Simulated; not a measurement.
# N3Lu3Si, PBE0: a self-consistent calculation at fixed positions

Program: an electronic-structure code (development build), plane waves with its own PAW datasets. The cell is a known structure type with other elements put in, at an estimated volume. It was generated, and needn't be a real material.

## Input

Lengths are in Å, energies in eV and positions fractional. Keys for the starting density, mixing and convergence are left out.

```yaml
crystal:
  lattice:
    - [3.606175, 0.0, 0.0]
    - [0.0, 3.606175, 0.0]
    - [0.0, 0.0, 8.344982]
  atoms:
    - { symbol: "N", position: [0.0, 0.0, 0.3354] }
    - { symbol: "N", position: [0.0, 0.0, 0.6646] }
    - { symbol: Lu, position: [0.5, 0.5, 0.2778] }
    - { symbol: Lu, position: [0.5, 0.5, 0.7222] }
    - { symbol: "N", position: [0.5, 0.5, 0.0] }
    - { symbol: Lu, position: [0.0, 0.0, 0.0] }
    - { symbol: Si, position: [0.0, 0.0, 0.5] }
kpoints:
  mp_grid: { grid: [3, 3, 1], shift: [0, 0, 0] }
magnetization:
  spin_polarized: false
scf:
  occupations: { method: cold, width: 0.2114 }
hamiltonian:
  pseudopotentials: { kind: paw }
  xc: pbe0
basis:
  ecutwfc: 420
```

## Result

The hybrid ran on the mesh above. Its free energy and density were then corrected to a 5×5×2 mesh, by adding the change that a PBE run showed between the two meshes.

- Free energy: -45979.4361 eV per cell, -6568.4909 eV per atom (its zero depends on the PAW datasets)
- Valence electrons: 94
- k-points at the start of the run: 3
- Spin: not polarised

Electrons near each atom are the smooth valence density's integral over a sphere (radii in Å: N 1.02, Lu 1.40, Si 1.40). The spheres may overlap, only waves up to 11 Å⁻¹ are summed, and the values aren't ionic charges.

| Atom | Electrons |
|---|---|
| N 1 | 5.28 |
| N 2 | 5.28 |
| Lu 3 | 22.87 |
| Lu 4 | 22.87 |
| N 5 | 4.77 |
| Lu 6 | 22.80 |
| Si 7 | 7.20 |

Long-wave Fourier components of the smooth valence density, as its integral over the cell times exp(-iG·r), in electrons:

| h k l | d, Å | Re | Im |
|---|---|---|---|
| 0 0 1 | 8.345 | 11.8 | 0.00 |
| 0 0 2 | 4.173 | -15.3 | 0.00 |
| 0 1 0 | 3.606 | -13.4 | 0.00 |
| 1 0 0 | 3.606 | -13.4 | 0.00 |
| 0 1 1 | 3.310 | 15.5 | 0.00 |
| 0 1 -1 | 3.310 | 15.5 | 0.00 |
| 1 0 1 | 3.310 | 15.5 | 0.00 |
| 1 0 -1 | 3.310 | 15.5 | 0.00 |
| 0 0 3 | 2.782 | 41.8 | 0.00 |
| 0 1 2 | 2.728 | 41.1 | 0.00 |
| 0 1 -2 | 2.728 | 41.1 | 0.00 |
| 1 0 2 | 2.728 | 41.1 | 0.00 |
| 1 0 -2 | 2.728 | 41.1 | 0.00 |
| 1 1 0 | 2.550 | 56.1 | 0.00 |

This state isn't known to be the ground state.
